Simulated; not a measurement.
# EuC2, PBE +U: a self-consistent calculation at fixed positions

Program: an electronic-structure code (development build), plane waves with its own PAW datasets. The cell is a known structure type with other elements put in, then strained and with its atoms displaced. It was generated, and needn't be a real material.

## Input

Lengths are in Å, energies in eV and positions fractional. Keys for the starting density, mixing and convergence are left out.

```yaml
crystal:
  lattice:
    - [-0.106903, 2.591825, 2.724148]
    - [2.699014, -0.077427, 2.694671]
    - [2.753103, 2.616437, -0.131515]
  atoms:
    - { symbol: Eu, position: [0.01467, 0.984079, 0.985155] }
    - { symbol: C, position: [0.246802, 0.239681, 0.242727] }
    - { symbol: C, position: [0.761951, 0.742011, 0.775689] }
kpoints:
  mp_grid: { grid: [6, 6, 6], shift: [0.5, 0.0, 0.0] }
magnetization:
  spin_polarized: true
scf:
  occupations: { method: fermi_dirac }
hamiltonian:
  pseudopotentials: { kind: paw }
  xc: pbe
  hubbard:
    projectors: all-electron-ortho-atomic
    sites: [{ species: Eu, l: f, u_eff: 6.3 }]
basis:
  ecutwfc: 420
```

## Result

- Free energy: -9260.5117 eV per cell, -3086.8372 eV per atom (its zero depends on the PAW datasets)
- Energy extrapolated to zero smearing: -9260.4889 eV per cell
- Valence electrons: 25
- k-points at the start of the run: 108
- Spin: collinear
- Total spin moment of the cell: about 6.7 μB

Electrons near each atom are the smooth valence density's integral over a sphere (radii in Å: Eu 1.40, C 1.06). The spheres may overlap, only waves up to 11 Å⁻¹ are summed, and the values aren't ionic charges. The spin moments are the program's own, from other spheres that don't overlap.

| Atom | Electrons | Spin moment, μB |
|---|---|---|
| Eu 1 | 15.38 | 6.08 |
| C 2 | 3.44 | 0.09 |
| C 3 | 3.48 | 0.06 |

Eigenvalues of the Hubbard occupation matrices (spin up; spin down):

- Eu 1 4f: 0.58 0.97 0.97 0.97 0.98 0.98 0.99; 0.00 0.00 0.00 0.00 0.01 0.01 0.01

Long-wave Fourier components of the smooth valence density, as the integral over the cell of the density times exp(-iG·r), in electrons:

| h k l | d, Å | Re | Im |
|---|---|---|---|
| 0 0 1 | 3.229 | 10.8 | 0.94 |
| 1 0 0 | 3.190 | 10.4 | -0.95 |
| 0 1 0 | 3.153 | 10.1 | 1.01 |
| 1 1 1 | 3.032 | 8.97 | 1.00 |
| 0 1 1 | 2.776 | 4.70 | 1.74 |
| 1 1 0 | 2.770 | 4.84 | -0.05 |
| 1 0 1 | 2.641 | 4.71 | 0.34 |
| 1 0 -1 | 2.021 | 8.16 | -1.02 |
| 0 1 -1 | 1.949 | 7.72 | 0.28 |
| 1 -1 0 | 1.934 | 7.51 | -1.23 |
| 1 2 1 | 1.906 | 7.22 | 1.12 |
| 1 1 2 | 1.893 | 7.11 | 0.85 |
| 2 1 1 | 1.876 | 7.10 | -0.06 |
| 1 1 -1 | 1.706 | 4.24 | -0.35 |

This state isn't known to be the ground state.
